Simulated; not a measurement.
# BiS6AgP2, r2SCAN: a self-consistent calculation at fixed positions

Program: an electronic-structure code (development build), plane waves with its own PAW datasets. The cell is a known structure type with other elements put in, then strained and with its atoms displaced. It was generated, and needn't be a real material.

## Input

Lengths are in Å, energies in eV and positions fractional. Keys for the starting density, mixing and convergence are left out.

```yaml
crystal:
  lattice:
    - [6.117974, 0.008518, -0.22468]
    - [3.051584, -5.316243, -0.151968]
    - [2.186446, -0.045351, -6.392761]
  atoms:
    - { symbol: Bi, position: [0.345665, 0.352557, 0.986541] }
    - { symbol: S, position: [0.388627, 0.644964, 0.74924] }
    - { symbol: S, position: [0.958025, 0.641855, 0.258285] }
    - { symbol: Ag, position: [0.684819, 0.645799, 0.007306] }
    - { symbol: S, position: [0.71232, 0.05408, 0.750904] }
    - { symbol: S, position: [0.211079, 0.057736, 0.241859] }
    - { symbol: P, position: [0.033362, 0.003933, 0.85475] }
    - { symbol: P, position: [0.941732, 0.993786, 0.136073] }
    - { symbol: S, position: [0.572777, 0.306335, 0.28856] }
    - { symbol: S, position: [0.12633, 0.309444, 0.759509] }
kpoints:
  mp_grid: { grid: [4, 4, 3], shift: [0.0, 0.0, 0.5] }
magnetization:
  spin_polarized: false
scf:
  occupations: { method: fermi_dirac }
  lower_state_search: "off"
hamiltonian:
  pseudopotentials: { kind: paw }
  xc: r2scan
basis:
  ecutwfc: 500
```

## Result

- Free energy: -26963.7305 eV per cell, -2696.3731 eV per atom (its zero depends on the PAW datasets)
- Energy extrapolated to zero smearing: -26963.7089 eV per cell
- Valence electrons: 80
- k-points at the start of the run: 26
- Spin: not polarised

Electrons near each atom are the smooth valence density's integral over a sphere (radii in Å: Bi 1.40, S 1.32, Ag 1.40, P 1.39). The spheres may overlap, only waves up to 11 Å⁻¹ are summed, and the values aren't ionic charges.

| Atom | Electrons |
|---|---|
| Bi 1 | 13.36 |
| S 2 | 5.58 |
| S 3 | 5.45 |
| Ag 4 | 17.97 |
| S 5 | 5.49 |
| S 6 | 5.38 |
| P 7 | 5.60 |
| P 8 | 5.64 |
| S 9 | 5.33 |
| S 10 | 5.46 |

Long-wave Fourier components of the smooth valence density, as the integral over the cell of the density times exp(-iG·r), in electrons:

| h k l | d, Å | Re | Im |
|---|---|---|---|
| 0 0 1 | 6.308 | 33.5 | 0.43 |
| 0 1 0 | 5.320 | -10.5 | -0.82 |
| 1 0 0 | 5.052 | -6.50 | 2.99 |
| 1 1 0 | 5.019 | -5.44 | 0.15 |
| 1 1 1 | 4.740 | -8.88 | -2.23 |
| 1 0 1 | 4.719 | -4.56 | 2.16 |
| 0 1 1 | 4.098 | -9.92 | 4.17 |
| 0 1 -1 | 4.037 | -12.4 | 4.25 |
| 1 0 -1 | 3.456 | -9.65 | 6.90 |
| 1 1 -1 | 3.427 | -6.87 | -5.60 |
| 1 1 2 | 3.169 | -11.7 | -4.71 |
| 0 0 2 | 3.154 | 4.25 | 1.78 |
| 1 0 2 | 3.148 | -8.11 | 6.16 |
| 2 1 1 | 3.045 | 24.7 | -2.47 |

This state isn't known to be the ground state.
